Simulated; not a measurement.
# PdF6Cd, r2SCAN with spin-orbit coupling: a self-consistent calculation at fixed positions

Program: an electronic-structure code (development build), plane waves with its own PAW datasets. The cell is a known structure type with other elements put in, at an estimated volume. It was generated, and needn't be a real material.

## Input

Lengths are in Å, energies in eV and positions fractional. Keys for the starting density, mixing and convergence are left out.

```yaml
crystal:
  lattice:
    - [2.576472, 4.462574, 0.0]
    - [-2.576472, 4.462574, 0.0]
    - [0.0, -2.975049, 4.766649]
  atoms:
    - { symbol: Pd, position: [0.0, 0.0, 0.0], spin: 1, spin_axis: [0.0, -0.52947, 0.84833] }
    - { symbol: F, position: [0.234, 0.644, 0.745] }
    - { symbol: F, position: [0.867, 0.234, 0.745] }
    - { symbol: F, position: [0.644, 0.867, 0.745] }
    - { symbol: F, position: [0.766, 0.356, 0.255] }
    - { symbol: F, position: [0.133, 0.766, 0.255] }
    - { symbol: F, position: [0.356, 0.133, 0.255] }
    - { symbol: Cd, position: [0.5, 0.5, 0.5] }
kpoints:
  mp_grid: { grid: [4, 4, 4], shift: [0.0, 0.0, 0.0] }
magnetization:
  noncollinear: true
  spin_orbit: true
scf:
  occupations: { method: fermi_dirac, width: 0.0191 }
hamiltonian:
  pseudopotentials: { kind: paw_fr }
  xc: r2scan
basis:
  ecutwfc: 500
```

## Result

- Free energy: -20093.2328 eV per cell, -2511.6541 eV per atom (its zero depends on the PAW datasets)
- Energy extrapolated to zero smearing: -20093.2328 eV per cell
- Valence electrons: 80
- k-points at the start of the run: 36
- Spin: spinor wavefunctions, with every site's spin moment under 0.01 μB

Electrons near each atom are the smooth valence density's integral over a sphere (radii in Å: Pd 1.40, F 0.96, Cd 1.40). The spheres may overlap, only waves up to 11 Å⁻¹ are summed, and the values aren't ionic charges.

| Atom | Electrons |
|---|---|
| Pd 1 | 17.69 |
| F 2 | 6.74 |
| F 3 | 6.74 |
| F 4 | 6.74 |
| F 5 | 6.74 |
| F 6 | 6.74 |
| F 7 | 6.74 |
| Cd 8 | 19.26 |

Long-wave Fourier components of the smooth valence density, as its integral over the cell times exp(-iG·r), in electrons:

| h k l | d, Å | Re | Im |
|---|---|---|---|
| 0 0 1 | 4.767 | -3.27 | 0.00 |
| 0 1 0 | 4.260 | -0.18 | 0.00 |
| 1 0 0 | 4.260 | -0.18 | 0.00 |
| 1 1 -1 | 4.260 | -0.18 | 0.00 |
| 0 1 -1 | 3.786 | 34.5 | 0.00 |
| 1 0 -1 | 3.786 | 34.5 | 0.00 |
| 1 1 0 | 3.786 | 34.5 | 0.00 |
| 0 1 1 | 2.790 | 17.8 | 0.00 |
| 1 0 1 | 2.790 | 17.8 | 0.00 |
| 1 1 -2 | 2.790 | 17.8 | 0.00 |
| 1 -1 0 | 2.576 | 8.62 | 0.00 |
| 1 2 -1 | 2.576 | 8.62 | 0.00 |
| 2 1 -1 | 2.576 | 8.62 | 0.00 |
| 0 1 -2 | 2.408 | -3.83 | 0.00 |

This state isn't known to be the ground state.
